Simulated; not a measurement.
# Er4Cd8, PBE: a self-consistent calculation at fixed positions

Program: an electronic-structure code (development build), plane waves with its own PAW datasets. The cell is a known structure type with other elements put in, at an estimated volume. It was generated, and needn't be a real material.

## Input

Lengths are in Å, energies in eV and positions fractional. Keys for the starting density, mixing and convergence are left out.

```yaml
crystal:
  lattice:
    - [0.0, 7.90437396, 0.0]
    - [4.98070249, 0.0, 0.0]
    - [-4.98070351, 0.0, 8.34164026]
  atoms:
    - { symbol: Er, position: [0.25, 0.05, 0.05] }
    - { symbol: Er, position: [0.75, 0.05, 0.55] }
    - { symbol: Er, position: [0.25, 0.95, 0.45] }
    - { symbol: Er, position: [0.75, 0.95, 0.95] }
    - { symbol: Cd, position: [0.055, 0.335, 0.835] }
    - { symbol: Cd, position: [0.555, 0.335, 0.335] }
    - { symbol: Cd, position: [0.445, 0.335, 0.835] }
    - { symbol: Cd, position: [0.945, 0.335, 0.335] }
    - { symbol: Cd, position: [0.445, 0.665, 0.665] }
    - { symbol: Cd, position: [0.945, 0.665, 0.165] }
    - { symbol: Cd, position: [0.055, 0.665, 0.665] }
    - { symbol: Cd, position: [0.555, 0.665, 0.165] }
kpoints:
  mp_grid: { grid: [3, 4, 2], shift: [0.5, 0.0, 0.0] }
magnetization:
  spin_polarized: true
scf:
  occupations: { method: fermi_dirac, width: 0.0781 }
hamiltonian:
  pseudopotentials: { kind: paw }
  xc: pbe
basis:
  ecutwfc: 420
```

## Result

- Free energy: -114388.3871 eV per cell, -9532.3656 eV per atom (its zero depends on the PAW datasets)
- Energy extrapolated to zero smearing: -114388.1015 eV per cell
- Valence electrons: 248
- k-points at the start of the run: 14 (the crystal's symmetry wasn't imposed)
- Spin: collinear

Electrons near each atom are the smooth valence density's integral over a sphere (radii in Å: Er 1.40, Cd 1.40). The spheres may overlap, only waves up to 11 Å⁻¹ are summed, and the values aren't ionic charges. The spin moments are the program's own, from other spheres that don't overlap.

| Atom | Electrons | Spin moment, μB |
|---|---|---|
| Er 1 | 19.79 | 2.43 |
| Er 2 | 19.79 | 2.43 |
| Er 3 | 19.79 | 2.43 |
| Er 4 | 19.79 | 2.43 |
| Cd 5 | 18.78 | 0.00 |
| Cd 6 | 18.78 | 0.00 |
| Cd 7 | 18.78 | 0.00 |
| Cd 8 | 18.78 | 0.00 |
| Cd 9 | 18.78 | 0.00 |
| Cd 10 | 18.78 | 0.00 |
| Cd 11 | 18.78 | 0.00 |
| Cd 12 | 18.78 | 0.00 |

Long-wave Fourier components of the smooth valence density, as the integral over the cell of the density times exp(-iG·r), in electrons:

| h k l | d, Å | Re | Im |
|---|---|---|---|
| 1 0 1 | 5.738 | 17.8 | 0.00 |
| 1 0 -1 | 5.738 | -17.8 | 0.00 |
| 0 1 -2 | 4.276 | -0.12 | 0.00 |
| 0 1 0 | 4.276 | -0.12 | 0.00 |
| 0 0 2 | 4.171 | -6.28 | 0.00 |
| 2 0 0 | 3.952 | 29.8 | 0.00 |
| 1 1 -3 | 2.964 | 65.4 | 0.00 |
| 1 -1 3 | 2.964 | -65.4 | 0.00 |
| 1 1 1 | 2.964 | -65.4 | 0.00 |
| 1 -1 -1 | 2.964 | 65.4 | 0.00 |
| 2 1 -2 | 2.902 | -95.1 | 0.00 |
| 2 -1 2 | 2.902 | -95.1 | 0.00 |
| 2 1 0 | 2.902 | -95.1 | 0.00 |
| 2 -1 0 | 2.902 | -95.1 | 0.00 |

This state isn't known to be the ground state. An open f shell has many self-consistent states, and a run often ends in a higher one.
